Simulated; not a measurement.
# Co4Bi2GeAg2S4Ba, r2SCAN: a self-consistent calculation at fixed positions

Program: an electronic-structure code (development build), plane waves with its own PAW datasets. The cell is a stack of two films. It was generated, and needn't be a real material.

## Input

Lengths are in Å, energies in eV and positions fractional. Keys for the starting density, mixing and convergence are left out.

```yaml
crystal:
  lattice:
    - [5.766906, -0.04857, 0.028652]
    - [-2.638687, 5.186337, -0.030852]
    - [0.051783, -0.036403, 10.420354]
  atoms:
    - { symbol: Co, position: [0.038279, 0.093909, 0.279728] }
    - { symbol: Co, position: [0.882998, 0.772925, 0.116317] }
    - { symbol: Co, position: [0.031263, 0.607523, 0.259078] }
    - { symbol: Co, position: [0.544511, 0.603577, 0.265475] }
    - { symbol: Bi, position: [0.197001, 0.447405, 0.070647] }
    - { symbol: Bi, position: [0.533314, 0.093214, 0.156075] }
    - { symbol: Ge, position: [0.35156, 0.010436, 0.453668] }
    - { symbol: Ag, position: [0.426028, 0.97708, 0.916044] }
    - { symbol: Ag, position: [0.716384, 0.686354, 0.592919] }
    - { symbol: S, position: [0.682686, 0.053791, 0.464147] }
    - { symbol: S, position: [0.167282, 0.861132, 0.670707] }
    - { symbol: S, position: [0.603743, 0.40525, 0.837514] }
    - { symbol: S, position: [0.33948, 0.376627, 0.423465] }
    - { symbol: Ba, position: [0.068463, 0.306694, 0.760156] }
kpoints:
  mp_grid: { grid: [4, 4, 2], shift: [0.0, 0.0, 0.5] }
magnetization:
  spin_polarized: false
scf:
  occupations: { method: fermi_dirac, width: 0.0109 }
  lower_state_search: "off"
hamiltonian:
  pseudopotentials: { kind: paw }
  xc: r2scan
basis:
  ecutwfc: 500
```

## Result

- Free energy: -74441.4174 eV per cell, -5317.2441 eV per atom (its zero depends on the PAW datasets)
- Energy extrapolated to zero smearing: -74441.4145 eV per cell
- Valence electrons: 184
- k-points at the start of the run: 16
- Spin: not polarised

Electrons near each atom are the smooth valence density's integral over a sphere (radii in Å: Co 1.39, Bi 1.40, Ge 1.40, Ag 1.40, S 1.32, Ba 1.40). The spheres may overlap, only waves up to 11 Å⁻¹ are summed, and the values aren't ionic charges.

| Atom | Electrons |
|---|---|
| Co 1 | 16.45 |
| Co 2 | 16.50 |
| Co 3 | 16.49 |
| Co 4 | 16.69 |
| Bi 5 | 12.89 |
| Bi 6 | 12.79 |
| Ge 7 | 13.76 |
| Ag 8 | 18.14 |
| Ag 9 | 17.98 |
| S 10 | 5.86 |
| S 11 | 5.34 |
| S 12 | 5.31 |
| S 13 | 5.63 |
| Ba 14 | 7.38 |

Long-wave Fourier components of the smooth valence density, as its integral over the cell times exp(-iG·r), in electrons:

| h k l | d, Å | Re | Im |
|---|---|---|---|
| 0 0 1 | 10.420 | 5.27 | -47.6 |
| 0 0 2 | 5.210 | -19.6 | -12.3 |
| 0 1 0 | 5.164 | 9.05 | 21.7 |
| 1 0 0 | 5.118 | -6.18 | -5.42 |
| 1 -1 0 | 4.951 | 11.4 | -14.8 |
| 0 1 -1 | 4.639 | -7.45 | -9.74 |
| 0 1 1 | 4.614 | 6.67 | 1.16 |
| 1 0 1 | 4.604 | -1.42 | -23.6 |
| 1 0 -1 | 4.583 | 4.82 | 7.48 |
| 1 -1 1 | 4.493 | -17.1 | -8.02 |
| 1 -1 -1 | 4.451 | -21.4 | 14.9 |
| 0 1 -2 | 3.680 | -5.17 | -17.6 |
| 1 0 2 | 3.661 | -0.68 | -22.1 |
| 0 1 2 | 3.655 | 43.5 | 15.2 |

This state isn't known to be the ground state.
